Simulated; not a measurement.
# BrNdBi2O4, LDA +U: a self-consistent calculation at fixed positions

Program: an electronic-structure code (development build), plane waves with its own PAW datasets. The cell is a known structure type with other elements put in, at an estimated volume. It was generated, and needn't be a real material.

## Input

Lengths are in Å, energies in eV and positions fractional. Keys for the starting density, mixing and convergence are left out.

```yaml
crystal:
  lattice:
    - [3.840975, 0.0, 0.0]
    - [0.0, 3.840975, 0.0]
    - [0.0, 0.0, 9.464163]
  atoms:
    - { symbol: Br, position: [0.0, 0.0, 0.5] }
    - { symbol: Nd, position: [0.0, 0.0, 0.0], spin: 3.0 }
    - { symbol: Bi, position: [0.5, 0.5, 0.7429] }
    - { symbol: Bi, position: [0.5, 0.5, 0.2571] }
    - { symbol: O, position: [0.5, 0.0, 0.862] }
    - { symbol: O, position: [0.0, 0.5, 0.862] }
    - { symbol: O, position: [0.5, 0.0, 0.138] }
    - { symbol: O, position: [0.0, 0.5, 0.138] }
kpoints:
  mp_grid: { grid: [5, 5, 2], shift: [0.0, 0.0, 0.5] }
magnetization:
  spin_polarized: true
scf:
  occupations: { method: gaussian, width: 0.076 }
hamiltonian:
  pseudopotentials: { kind: paw }
  xc: lda
  hubbard:
    projectors: all-electron-ortho-atomic
    sites: [{ species: Nd, l: f, u: 5.21, j: 0.94 }]
    double_counting: amf
basis:
  ecutwfc: 420
```

## Result

- Free energy: -36240.6737 eV per cell, -4530.0842 eV per atom (its zero depends on the PAW datasets)
- Energy extrapolated to zero smearing: -36240.6737 eV per cell
- Valence electrons: 75
- k-points at the start of the run: 25 (the crystal's symmetry wasn't imposed)
- Spin: collinear
- Total spin moment of the cell: about 1.0 μB

Electrons near each atom are the smooth valence density's integral over a sphere (radii in Å: Br 1.40, Nd 1.40, Bi 1.40, O 0.95). The spheres may overlap, only waves up to 11 Å⁻¹ are summed, and the values aren't ionic charges. The spin moments are the program's own, from other spheres that don't overlap.

| Atom | Electrons | Spin moment, μB |
|---|---|---|
| Br 1 | 6.02 | 0.00 |
| Nd 2 | 11.84 | 0.93 |
| Bi 3 | 12.77 | 0.00 |
| Bi 4 | 12.77 | 0.00 |
| O 5 | 5.71 | 0.00 |
| O 6 | 5.71 | 0.01 |
| O 7 | 5.71 | 0.00 |
| O 8 | 5.71 | 0.01 |

Eigenvalues of the Hubbard occupation matrices (spin up; spin down):

- Nd 2 4f: 0.01 0.02 0.02 0.02 0.04 1.00 1.00; 0.01 0.01 0.02 0.03 0.03 0.05 1.00

Long-wave Fourier components of the smooth valence density, as its integral over the cell times exp(-iG·r), in electrons:

| h k l | d, Å | Re | Im |
|---|---|---|---|
| 0 0 1 | 9.464 | 20.2 | 0.00 |
| 0 0 2 | 4.732 | -10.6 | 0.00 |
| 0 1 0 | 3.841 | -6.65 | 0.00 |
| 1 0 0 | 3.841 | -6.64 | 0.00 |
| 0 1 1 | 3.559 | 5.19 | 0.00 |
| 0 1 -1 | 3.559 | 5.19 | 0.00 |
| 1 0 1 | 3.559 | 5.19 | 0.00 |
| 1 0 -1 | 3.559 | 5.19 | 0.00 |
| 0 0 3 | 3.155 | -9.85 | 0.00 |
| 0 1 2 | 2.982 | 25.0 | 0.00 |
| 0 1 -2 | 2.982 | 25.0 | 0.00 |
| 1 0 2 | 2.982 | 25.0 | 0.00 |
| 1 0 -2 | 2.982 | 25.0 | 0.00 |
| 1 1 0 | 2.716 | 5.26 | 0.00 |

This state isn't known to be the ground state. An open f shell has many self-consistent states, and a run often ends in a higher one.
